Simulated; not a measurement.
# CuTe, HSE06: a self-consistent calculation at fixed positions

Program: an electronic-structure code (development build), plane waves with its own PAW datasets. The cell is a known structure type with other elements put in, at an estimated volume. It was generated, and needn't be a real material.

## Input

Lengths are in Å, energies in eV and positions fractional. Keys for the starting density, mixing and convergence are left out.

```yaml
crystal:
  lattice:
    - [0.0, 2.959258, 2.959258]
    - [2.959258, 0.0, 2.959258]
    - [2.959258, 2.959258, 0.0]
  atoms:
    - { symbol: Cu, position: [0.0, 0.0, 0.0], spin: 1.0 }
    - { symbol: Te, position: [0.5, 0.5, 0.5], spin: 0.0 }
kpoints:
  mp_grid: { grid: [3, 3, 3], shift: [0, 0, 0] }
magnetization:
  spin_polarized: true
scf:
  occupations: { method: fermi_dirac }
hamiltonian:
  pseudopotentials: { kind: paw }
  xc: hse06
basis:
  ecutwfc: 420
```

## Result

The hybrid ran on the mesh above. Its free energy and density were then corrected to a 5×5×5 mesh, by adding the change that a PBE run showed between the two meshes.

- Free energy: -13608.1939 eV per cell, -6804.0969 eV per atom (its zero depends on the PAW datasets)
- Valence electrons: 35
- k-points at the start of the run: 4
- Spin: collinear
- Total spin moment of the cell: about 0.1 μB

Electrons near each atom are the smooth valence density's integral over a sphere (radii in Å: Cu 1.40, Te 1.40). The spheres may overlap, only waves up to 11 Å⁻¹ are summed, and the values aren't ionic charges. The spin moments are the program's own, from other spheres that don't overlap.

| Atom | Electrons | Spin moment, μB |
|---|---|---|
| Cu 1 | 18.19 | 0.02 |
| Te 2 | 13.87 | 0.08 |

Long-wave Fourier components of the smooth valence density, as the integral over the cell of the density times exp(-iG·r), in electrons:

| h k l | d, Å | Re | Im |
|---|---|---|---|
| 0 0 1 | 3.417 | 4.99 | 0.00 |
| 0 1 0 | 3.417 | 4.99 | 0.00 |
| 1 0 0 | 3.417 | 4.99 | 0.00 |
| 1 1 1 | 3.417 | 4.99 | 0.00 |
| 0 1 1 | 2.959 | 23.7 | 0.00 |
| 1 0 1 | 2.959 | 23.7 | 0.00 |
| 1 1 0 | 2.959 | 23.7 | 0.00 |
| 0 1 -1 | 2.092 | 18.2 | 0.00 |
| 1 0 -1 | 2.092 | 18.2 | 0.00 |
| 1 1 2 | 2.092 | 18.2 | 0.00 |
| 1 2 1 | 2.092 | 18.2 | 0.00 |
| 1 -1 0 | 2.092 | 18.2 | 0.00 |
| 2 1 1 | 2.092 | 18.2 | 0.00 |
| 0 1 2 | 1.784 | 5.36 | 0.00 |

This state isn't known to be the ground state. The atoms' spin moments are those before the correction to the finer mesh.
